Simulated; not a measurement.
# Ba2CaTeO6, PBE: a self-consistent calculation at fixed positions

Program: an electronic-structure code (development build), plane waves with its own PAW datasets. The cell is strained, with displaced atoms. It was generated, and needn't be a real material.

## Input

Lengths are in Å, energies in eV and positions fractional. Keys for the starting density, mixing and convergence are left out.

```yaml
crystal:
  lattice:
    - [0.054197, 4.224166, 4.247816]
    - [4.278101, -0.007623, 4.309636]
    - [4.266811, 4.274697, 0.003667]
  atoms:
    - { symbol: Ba, position: [0.223096, 0.2293, 0.263919] }
    - { symbol: Ba, position: [0.726085, 0.738435, 0.766623] }
    - { symbol: Ca, position: [0.041107, 0.027625, 0.925188] }
    - { symbol: Te, position: [0.496605, 0.507744, 0.47525] }
    - { symbol: O, position: [0.785083, 0.232193, 0.258497] }
    - { symbol: O, position: [0.248639, 0.726085, 0.291288] }
    - { symbol: O, position: [0.300927, 0.69119, 0.760321] }
    - { symbol: O, position: [0.743145, 0.271494, 0.708035] }
    - { symbol: O, position: [0.297243, 0.321613, 0.727096] }
    - { symbol: O, position: [0.656128, 0.746288, 0.314097] }
kpoints:
  mp_grid: { grid: [4, 4, 4], shift: [0.5, 0.0, 0.0] }
magnetization:
  spin_polarized: false
scf:
  occupations: { method: fermi_dirac }
  lower_state_search: "off"
hamiltonian:
  pseudopotentials: { kind: paw }
  xc: pbe
basis:
  ecutwfc: 420
```

## Result

- Free energy: -24105.5448 eV per cell, -2410.5545 eV per atom (its zero depends on the PAW datasets)
- Energy extrapolated to zero smearing: -24105.5448 eV per cell
- Valence electrons: 82
- k-points at the start of the run: 32
- Spin: not polarised

Electrons near each atom are the smooth valence density's integral over a sphere (radii in Å: Ba 1.40, Ca 1.40, Te 1.40, O 0.95). The spheres may overlap, only waves up to 11 Å⁻¹ are summed, and the values aren't ionic charges.

| Atom | Electrons |
|---|---|
| Ba 1 | 7.38 |
| Ba 2 | 7.35 |
| Ca 3 | 8.70 |
| Te 4 | 16.13 |
| O 5 | 5.63 |
| O 6 | 5.77 |
| O 7 | 5.72 |
| O 8 | 5.70 |
| O 9 | 5.94 |
| O 10 | 5.85 |

Long-wave Fourier components of the smooth valence density, as its integral over the cell times exp(-iG·r), in electrons:

| h k l | d, Å | Re | Im |
|---|---|---|---|
| 0 1 0 | 4.948 | -9.97 | -0.50 |
| 1 1 1 | 4.936 | -11.8 | -0.35 |
| 0 0 1 | 4.931 | -11.0 | 1.98 |
| 1 0 0 | 4.853 | -10.2 | -2.71 |
| 1 1 0 | 4.276 | 20.3 | -5.63 |
| 1 0 1 | 4.253 | 17.5 | -0.74 |
| 0 1 1 | 4.245 | 17.3 | -2.13 |
| 0 1 -1 | 3.036 | 12.7 | -0.64 |
| 1 2 1 | 3.036 | 15.1 | 3.79 |
| 1 1 2 | 3.020 | 11.8 | 3.99 |
| 2 1 1 | 2.995 | 14.5 | -1.15 |
| 1 0 -1 | 2.990 | 13.1 | -3.06 |
| 1 -1 0 | 2.989 | 13.0 | 7.94 |
| 1 2 0 | 2.594 | -1.72 | -4.55 |

This state isn't known to be the ground state.
